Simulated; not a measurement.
# Ag5Pd, PBE: a self-consistent calculation at fixed positions

Program: an electronic-structure code (development build), plane waves with its own PAW datasets. The cell is a crystal's, with a point defect. It was generated, and needn't be a real material.

## Input

Lengths are in Å, energies in eV and positions fractional. Keys for the starting density, mixing and convergence are left out.

```yaml
crystal:
  lattice:
    - [5.415292, 3.001711, 0.110825]
    - [-1.767141, 2.935968, 0.103608]
    - [-0.013277, -1.775967, 5.355321]
  atoms:
    - { symbol: Ag, position: [0.99984, 0.004447, 0.989388] }
    - { symbol: Ag, position: [0.456936, 0.500475, 0.981377] }
    - { symbol: Ag, position: [0.133148, 0.399108, 0.754408] }
    - { symbol: Ag, position: [0.622629, 0.907002, 0.744022] }
    - { symbol: Pd, position: [0.342877, 0.074749, 0.234034] }
    - { symbol: Ag, position: [0.870668, 0.609824, 0.241614] }
kpoints:
  mp_grid: { grid: [3, 5, 4], shift: [0.0, 0.5, 0.0] }
magnetization:
  spin_polarized: false
scf:
  occupations: { method: fermi_dirac }
  lower_state_search: "off"
hamiltonian:
  pseudopotentials: { kind: paw }
  xc: pbe
basis:
  ecutwfc: 420
```

## Result

- Free energy: -44918.0773 eV per cell, -7486.3462 eV per atom (its zero depends on the PAW datasets)
- Energy extrapolated to zero smearing: -44918.0527 eV per cell
- Valence electrons: 113
- k-points at the start of the run: 31
- Spin: not polarised

Electrons near each atom are the smooth valence density's integral over a sphere (radii in Å: Ag 1.40, Pd 1.40). The spheres may overlap, only waves up to 11 Å⁻¹ are summed, and the values aren't ionic charges.

| Atom | Electrons |
|---|---|
| Ag 1 | 18.83 |
| Ag 2 | 18.85 |
| Ag 3 | 18.53 |
| Ag 4 | 18.17 |
| Pd 5 | 17.49 |
| Ag 6 | 18.16 |

Long-wave Fourier components of the smooth valence density, as its integral over the cell times exp(-iG·r), in electrons:

| h k l | d, Å | Re | Im |
|---|---|---|---|
| 1 0 0 | 6.118 | 2.64 | -6.39 |
| 0 0 1 | 5.415 | 35.3 | 4.04 |
| 1 0 -1 | 4.397 | 0.78 | -1.34 |
| 1 0 1 | 3.782 | 1.37 | -8.98 |
| 0 1 0 | 3.320 | 1.17 | 2.04 |
| 0 1 -1 | 3.205 | -3.52 | 0.06 |
| 2 0 0 | 3.059 | 17.4 | 4.77 |
| 1 -1 0 | 3.009 | 18.6 | 4.47 |
| 1 1 -1 | 2.864 | 34.3 | 2.15 |
| 2 0 -1 | 2.854 | -23.9 | 1.86 |
| 1 1 0 | 2.835 | -21.6 | 0.55 |
| 1 -1 1 | 2.815 | -23.7 | 2.18 |
| 0 0 2 | 2.708 | -22.4 | 0.67 |
| 1 0 -2 | 2.627 | -1.91 | -2.43 |

This state isn't known to be the ground state.
